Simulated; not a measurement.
# Ta2Cs2O6, a composed functional: a self-consistent calculation at fixed positions

Program: an electronic-structure code (development build), plane waves with its own PAW datasets. The cell is a known structure type with other elements put in, then strained and with its atoms displaced. It was generated, and needn't be a real material.

## Input

Lengths are in Å, energies in eV and positions fractional. Keys for the starting density, mixing and convergence are left out.

```yaml
crystal:
  lattice:
    - [6.167008, 0.037231, -0.035588]
    - [0.037231, 6.238007, -0.037749]
    - [-0.025221, -0.026753, 4.384822]
  atoms:
    - { symbol: Ta, position: [0.004839, 0.996597, 0.985223] }
    - { symbol: Ta, position: [0.503507, 0.49205, 0.987235] }
    - { symbol: Cs, position: [0.004574, 0.506668, 0.509822] }
    - { symbol: Cs, position: [0.504615, 0.993608, 0.502863] }
    - { symbol: O, position: [0.991383, 0.994102, 0.505013] }
    - { symbol: O, position: [0.500727, 0.498917, 0.499655] }
    - { symbol: O, position: [0.270889, 0.767066, 0.01665] }
    - { symbol: O, position: [0.237677, 0.276861, 0.995071] }
    - { symbol: O, position: [0.728435, 0.228536, 0.992078] }
    - { symbol: O, position: [0.774007, 0.724015, 0.007323] }
kpoints:
  mp_grid: { grid: [2, 2, 3], shift: [0, 0, 0] }
magnetization:
  spin_polarized: false
scf:
  occupations: { method: fermi_dirac, width: 0.0612 }
hamiltonian:
  pseudopotentials: { kind: paw }
  xc: { exchange: pbe, correlation: pbe, exx: { coeff: 0.174 } }
basis:
  ecutwfc: 420
```

## Result

The hybrid ran on the mesh above. Its free energy and density were then corrected to a 3×3×4 mesh, by adding the change that a PBE run showed between the two meshes.

- Free energy: -34618.7737 eV per cell, -3461.8774 eV per atom (its zero depends on the PAW datasets)
- Valence electrons: 80
- k-points at the start of the run: 8
- Spin: not polarised

Electrons near each atom are the smooth valence density's integral over a sphere (radii in Å: Ta 1.40, Cs 1.40, O 0.95). The spheres may overlap, only waves up to 11 Å⁻¹ are summed, and the values aren't ionic charges.

| Atom | Electrons |
|---|---|
| Ta 1 | 10.62 |
| Ta 2 | 10.71 |
| Cs 3 | 6.76 |
| Cs 4 | 6.76 |
| O 5 | 5.61 |
| O 6 | 5.61 |
| O 7 | 5.61 |
| O 8 | 5.61 |
| O 9 | 5.62 |
| O 10 | 5.60 |

Long-wave Fourier components of the smooth valence density, as its integral over the cell times exp(-iG·r), in electrons:

| h k l | d, Å | Re | Im |
|---|---|---|---|
| 0 1 0 | 6.237 | -0.54 | 0.47 |
| 1 0 0 | 6.166 | -0.25 | 0.21 |
| 1 1 0 | 4.412 | 17.2 | 1.59 |
| 0 0 1 | 4.384 | 17.5 | 1.75 |
| 1 -1 0 | 4.359 | 17.1 | -1.00 |
| 0 1 -1 | 3.607 | -1.59 | -0.78 |
| 1 0 -1 | 3.593 | 0.20 | -0.84 |
| 0 1 1 | 3.567 | 0.70 | -0.59 |
| 1 0 1 | 3.554 | -0.56 | 0.09 |
| 1 1 -1 | 3.136 | 10.2 | -0.85 |
| 0 2 0 | 3.119 | 10.9 | 1.18 |
| 1 -1 1 | 3.092 | 9.61 | 0.02 |
| 1 -1 -1 | 3.091 | 9.65 | -2.46 |
| 1 1 1 | 3.084 | 9.45 | 0.92 |

This state isn't known to be the ground state.
